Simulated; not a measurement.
# Zr8O15, PBE: a self-consistent calculation at fixed positions

Program: an electronic-structure code (development build), plane waves with its own PAW datasets. The cell is a crystal's, with a point defect. It was generated, and needn't be a real material.

## Input

Lengths are in Å, energies in eV and positions fractional. Keys for the starting density, mixing and convergence are left out.

```yaml
crystal:
  lattice:
    - [0.0, 5.09033143, 5.09033143]
    - [5.09033143, 0.0, 5.09033143]
    - [5.09033143, 5.09033143, 0.0]
  atoms:
    - { symbol: Zr, position: [0.0, 0.0, 0.0], spin: 0.25 }
    - { symbol: Zr, position: [0.0, 0.0, 0.5], spin: 0.25 }
    - { symbol: Zr, position: [0.0, 0.5, 0.0], spin: 0.25 }
    - { symbol: Zr, position: [0.0, 0.5, 0.5] }
    - { symbol: Zr, position: [0.5, 0.0, 0.0], spin: 0.25 }
    - { symbol: Zr, position: [0.5, 0.0, 0.5] }
    - { symbol: Zr, position: [0.5, 0.5, 0.0] }
    - { symbol: Zr, position: [0.5, 0.5, 0.5] }
    - { symbol: O, position: [0.125, 0.125, 0.125] }
    - { symbol: O, position: [0.125, 0.125, 0.625] }
    - { symbol: O, position: [0.125, 0.625, 0.125] }
    - { symbol: O, position: [0.125, 0.625, 0.625] }
    - { symbol: O, position: [0.625, 0.125, 0.125] }
    - { symbol: O, position: [0.625, 0.125, 0.625] }
    - { symbol: O, position: [0.625, 0.625, 0.125] }
    - { symbol: O, position: [0.625, 0.625, 0.625] }
    - { symbol: O, position: [0.375, 0.375, 0.375] }
    - { symbol: O, position: [0.375, 0.375, 0.875] }
    - { symbol: O, position: [0.375, 0.875, 0.375] }
    - { symbol: O, position: [0.375, 0.875, 0.875] }
    - { symbol: O, position: [0.875, 0.375, 0.375] }
    - { symbol: O, position: [0.875, 0.375, 0.875] }
    - { symbol: O, position: [0.875, 0.875, 0.375] }
kpoints:
  mp_grid: { grid: [3, 3, 3], shift: [0.0, 0.0, 0.0] }
magnetization:
  spin_polarized: true
scf:
  occupations: { method: fermi_dirac, width: 0.0362 }
hamiltonian:
  pseudopotentials: { kind: paw }
  xc: pbe
basis:
  ecutwfc: 420
total_charge: 1
```

## Result

- Free energy: -42033.9318 eV per cell, -1827.5623 eV per atom (its zero depends on the PAW datasets)
- Energy extrapolated to zero smearing: -42033.9317 eV per cell
- Valence electrons: 185
- k-points at the start of the run: 4
- Spin: collinear
- Total spin moment of the cell: about 1.0 μB

Electrons near each atom are the smooth valence density's integral over a sphere (radii in Å: Zr 1.40, O 0.95). The spheres may overlap, only waves up to 11 Å⁻¹ are summed, and the values aren't ionic charges. The spin moments are the program's own, from other spheres that don't overlap.

| Atom | Electrons | Spin moment, μB |
|---|---|---|
| Zr 1 | 10.08 | 0.04 |
| Zr 2 | 10.08 | 0.04 |
| Zr 3 | 10.08 | 0.04 |
| Zr 4 | 10.13 | 0.00 |
| Zr 5 | 10.08 | 0.04 |
| Zr 6 | 10.13 | 0.00 |
| Zr 7 | 10.13 | 0.00 |
| Zr 8 | 10.13 | 0.00 |
| O 9 | 5.76 | 0.06 |
| O 10 | 5.78 | 0.02 |
| O 11 | 5.78 | 0.02 |
| O 12 | 5.78 | 0.02 |
| O 13 | 5.78 | 0.02 |
| O 14 | 5.78 | 0.02 |
| O 15 | 5.78 | 0.02 |
| O 16 | 5.79 | 0.00 |
| O 17 | 5.79 | 0.01 |
| O 18 | 5.79 | 0.00 |
| O 19 | 5.79 | 0.00 |
| O 20 | 5.79 | 0.00 |
| O 21 | 5.79 | 0.00 |
| O 22 | 5.79 | 0.00 |
| O 23 | 5.79 | 0.00 |

Long-wave Fourier components of the smooth valence density, as its integral over the cell times exp(-iG·r), in electrons:

| h k l | d, Å | Re | Im |
|---|---|---|---|
| 0 0 1 | 5.878 | -4.01 | -3.98 |
| 0 1 0 | 5.878 | -4.01 | -3.98 |
| 1 0 0 | 5.878 | -4.01 | -3.98 |
| 1 1 1 | 5.878 | 4.01 | -3.98 |
| 0 1 1 | 5.090 | 0.00 | -5.56 |
| 1 0 1 | 5.090 | 0.00 | -5.56 |
| 1 1 0 | 5.090 | 0.00 | -5.56 |
| 0 1 -1 | 3.599 | -4.99 | 0.00 |
| 1 0 -1 | 3.599 | -4.99 | 0.00 |
| 1 1 2 | 3.599 | 4.99 | 0.00 |
| 1 2 1 | 3.599 | 4.99 | 0.00 |
| 1 -1 0 | 3.599 | -4.99 | 0.00 |
| 2 1 1 | 3.599 | 4.99 | 0.00 |
| 0 1 2 | 3.070 | 3.27 | -3.23 |

This state isn't known to be the ground state.
